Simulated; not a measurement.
# Cu2Zr2Te, a composed functional +U: a self-consistent calculation at fixed positions

Program: an electronic-structure code (development build), plane waves with its own PAW datasets. The cell is a crystal's, with a point defect. It was generated, and needn't be a real material.

## Input

Lengths are in Å, energies in eV and positions fractional. Keys for the starting density, mixing and convergence are left out.

```yaml
crystal:
  lattice:
    - [4.216091, 0.038411, -0.008204]
    - [0.038411, 4.281543, 0.044308]
    - [-0.013318, 0.071924, 6.919387]
  atoms:
    - { symbol: Cu, position: [0.767116, 0.231087, 0.498848] }
    - { symbol: Cu, position: [0.272107, 0.762087, 0.514873] }
    - { symbol: Zr, position: [0.232055, 0.25696, 0.159305] }
    - { symbol: Zr, position: [0.738273, 0.744152, 0.822915] }
    - { symbol: Te, position: [0.240177, 0.267557, 0.720093] }
kpoints:
  mp_grid: { grid: [4, 4, 3], shift: [0.0, 0.0, 0.0] }
magnetization:
  spin_polarized: false
scf:
  occupations: { method: tetrahedron }
  lower_state_search: "off"
hamiltonian:
  pseudopotentials: { kind: paw }
  xc: { exchange: b88, correlation: pbe }
  hubbard:
    projectors: all-electron-ortho-atomic
    sites: [{ species: Cu, l: d, u_eff: 5.37 }]
basis:
  ecutwfc: 420
```

## Result

- Free energy: -28661.7681 eV per cell, -5732.3536 eV per atom (its zero depends on the PAW datasets)
- Valence electrons: 78
- k-points at the start of the run: 26
- Spin: not polarised

Electrons near each atom are the smooth valence density's integral over a sphere (radii in Å: Cu 1.40, Zr 1.40, Te 1.40). The spheres may overlap, only waves up to 11 Å⁻¹ are summed, and the values aren't ionic charges.

| Atom | Electrons |
|---|---|
| Cu 1 | 18.50 |
| Cu 2 | 18.53 |
| Zr 3 | 9.67 |
| Zr 4 | 9.80 |
| Te 5 | 14.33 |

Eigenvalues of the Hubbard occupation matrices (for one spin):

- Cu 1 3d: 0.98 0.98 0.98 0.99 0.99
- Cu 2 3d: 0.98 0.98 0.98 0.99 0.99

Long-wave Fourier components of the smooth valence density, as its integral over the cell times exp(-iG·r), in electrons:

| h k l | d, Å | Re | Im |
|---|---|---|---|
| 0 0 1 | 6.918 | -28.4 | 16.0 |
| 0 1 0 | 4.280 | 1.23 | -11.7 |
| 1 0 0 | 4.216 | 0.52 | -11.6 |
| 0 1 1 | 3.674 | -6.46 | 0.21 |
| 0 1 -1 | 3.607 | 0.05 | 2.34 |
| 1 0 -1 | 3.607 | 0.49 | 1.85 |
| 1 0 1 | 3.593 | 0.64 | 0.46 |
| 0 0 2 | 3.459 | 14.1 | -7.20 |
| 1 1 0 | 3.031 | 7.87 | -3.60 |
| 1 -1 0 | 2.977 | -8.10 | 6.89 |
| 1 1 1 | 2.788 | -31.2 | -5.39 |
| 1 1 -1 | 2.764 | -31.2 | 9.91 |
| 1 -1 -1 | 2.752 | 32.0 | -11.3 |
| 0 1 2 | 2.718 | -5.33 | 6.88 |

This state isn't known to be the ground state.
